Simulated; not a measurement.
# NiCr, PBE: a self-consistent calculation at fixed positions

Program: an electronic-structure code (development build), plane waves with its own PAW datasets. The cell is a known structure type with other elements put in, at an estimated volume, with no exact symmetry. It was generated, and needn't be a real material.

## Input

Lengths are in Å, energies in eV and positions fractional. Keys for the starting density, mixing and convergence are left out.

```yaml
crystal:
  lattice:
    - [2.45435042, 0.07169834, 0.06888848]
    - [-1.15900873, 2.10198467, 0.0781913]
    - [-0.02986146, 0.06175637, 4.00541788]
  atoms:
    - { symbol: Ni, position: [0.354836119, 0.68343433, 0.273631247], spin: 1.18, spin_axis: [-0.25102, 0.91859, -0.30527] }
    - { symbol: Cr, position: [0.670228431, 0.287334031, 0.754642134], spin: 1.78, spin_axis: [-0.00618, -0.22198, 0.97503] }
kpoints:
  mp_grid: { grid: [8, 8, 5], shift: [0.0, 0.0, 0.0] }
magnetization:
  noncollinear: true
  spin_orbit: false
scf:
  occupations: { method: methfessel_paxton, width: 0.025 }
hamiltonian:
  pseudopotentials: { kind: paw }
  xc: pbe
basis:
  ecutwfc: 420
```

## Result

The moments were held by a constraint that the input above leaves out: spin_locking {"lock_directions": true}.

- Free energy: -9217.0734 eV per cell, -4608.5367 eV per atom (its zero depends on the PAW datasets)
- Energy extrapolated to zero smearing: -9217.0734 eV per cell
- Valence electrons: 32
- k-points at the start of the run: 162
- Spin: spinor wavefunctions
- Total spin moment of the cell: about (0.0, 0.0, 0.0) μB

Electrons near each atom are the smooth valence density's integral over a sphere (radii in Å: Ni 1.38, Cr 1.40). The spheres may overlap, only waves up to 11 Å⁻¹ are summed, and the values aren't ionic charges. The spin moments are the program's own, under a smooth weight round each atom that overlaps its neighbours', so an atom can show some of a neighbour's spin and they needn't add up to the total.

| Atom | Electrons | Spin moment (x, y, z), μB |
|---|---|---|
| Ni 1 | 18.29 | 0.00, 0.00, 0.00 |
| Cr 2 | 14.15 | 0.00, 0.00, 0.01 |

Long-wave Fourier components of the smooth valence density, as its integral over the cell times exp(-iG·r), in electrons:

| h k l | d, Å | Re | Im |
|---|---|---|---|
| 0 0 1 | 3.996 | -1.94 | -4.03 |
| 1 0 0 | 2.184 | -10.3 | -2.55 |
| 0 1 0 | 2.133 | -6.08 | 3.24 |
| 1 -1 0 | 2.071 | -10.1 | 4.91 |
| 0 0 2 | 1.998 | -16.6 | 3.44 |
| 1 0 1 | 1.957 | -12.8 | 4.48 |
| 0 1 1 | 1.936 | 15.9 | 1.06 |
| 1 0 -1 | 1.878 | 13.9 | -1.74 |
| 1 -1 -1 | 1.853 | -11.9 | -1.54 |
| 0 1 -1 | 1.832 | -13.9 | -3.97 |
| 1 -1 1 | 1.826 | 12.8 | -1.20 |
| 1 0 2 | 1.512 | 8.35 | 0.43 |
| 0 1 2 | 1.509 | 2.26 | -3.45 |
| 1 -1 -2 | 1.451 | 8.26 | -2.25 |
